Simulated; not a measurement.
# Ge4Se3V4, r2SCAN: a self-consistent calculation at fixed positions

Program: an electronic-structure code (development build), plane waves with its own PAW datasets. The cell is a known structure type with other elements put in, at an estimated volume. It was generated, and needn't be a real material.

## Input

Lengths are in Å, energies in eV and positions fractional. Keys for the starting density, mixing and convergence are left out.

```yaml
crystal:
  lattice:
    - [-8.190043, 0.0, 0.0]
    - [0.0, -3.841544, 0.0]
    - [0.0, 1.920772, 6.160617]
  atoms:
    - { symbol: Ge, position: [0.0, 0.0, 0.0] }
    - { symbol: Ge, position: [0.5, 0.01838, 0.03676] }
    - { symbol: Ge, position: [0.7635, 0.68272, 0.36544] }
    - { symbol: Ge, position: [0.2365, 0.68272, 0.36544] }
    - { symbol: Se, position: [0.6455, 0.35568, 0.71136] }
    - { symbol: Se, position: [0.3545, 0.35568, 0.71136] }
    - { symbol: Se, position: [0.0, 0.31079, 0.62158] }
    - { symbol: V, position: [0.7544, 0.0874, 0.1748] }
    - { symbol: V, position: [0.2456, 0.0874, 0.1748] }
    - { symbol: V, position: [0.0, 0.5868, 0.1736] }
    - { symbol: V, position: [0.5, 0.615, 0.23] }
kpoints:
  mp_grid: { grid: [3, 5, 3], shift: [0.5, 0.5, 0.0] }
magnetization:
  spin_polarized: false
scf:
  occupations: { method: fermi_dirac }
  lower_state_search: "off"
hamiltonian:
  pseudopotentials: { kind: paw }
  xc: r2scan
basis:
  ecutwfc: 500
```

## Result

- Free energy: -45305.0126 eV per cell, -4118.6375 eV per atom (its zero depends on the PAW datasets)
- Energy extrapolated to zero smearing: -45304.8933 eV per cell
- Valence electrons: 156
- k-points at the start of the run: 16
- Spin: not polarised

Electrons near each atom are the smooth valence density's integral over a sphere (radii in Å: Ge 1.40, Se 1.40, V 1.40). The spheres may overlap, only waves up to 11 Å⁻¹ are summed, and the values aren't ionic charges.

| Atom | Electrons |
|---|---|
| Ge 1 | 13.77 |
| Ge 2 | 13.71 |
| Ge 3 | 13.66 |
| Ge 4 | 13.66 |
| Se 5 | 14.90 |
| Se 6 | 14.90 |
| Se 7 | 14.81 |
| V 8 | 12.76 |
| V 9 | 12.76 |
| V 10 | 12.87 |
| V 11 | 12.65 |

Long-wave Fourier components of the smooth valence density, as its integral over the cell times exp(-iG·r), in electrons:

| h k l | d, Å | Re | Im |
|---|---|---|---|
| 1 0 0 | 8.190 | -0.35 | 0.00 |
| 0 0 1 | 6.161 | 8.16 | -26.1 |
| 1 0 1 | 4.923 | -2.93 | -4.84 |
| 1 0 -1 | 4.923 | -2.93 | 4.84 |
| 2 0 0 | 4.095 | 6.57 | 0.00 |
| 0 1 0 | 3.667 | -5.93 | -10.8 |
| 0 1 -1 | 3.667 | -5.93 | 10.8 |
| 2 0 1 | 3.410 | 24.1 | 14.3 |
| 2 0 -1 | 3.410 | 24.1 | -14.3 |
| 1 1 0 | 3.347 | 3.19 | 1.62 |
| 1 1 -1 | 3.347 | 3.19 | -1.61 |
| 1 -1 0 | 3.347 | 3.19 | -1.62 |
| 1 -1 1 | 3.347 | 3.19 | 1.61 |
| 0 0 2 | 3.080 | -26.4 | -29.6 |

This state isn't known to be the ground state.
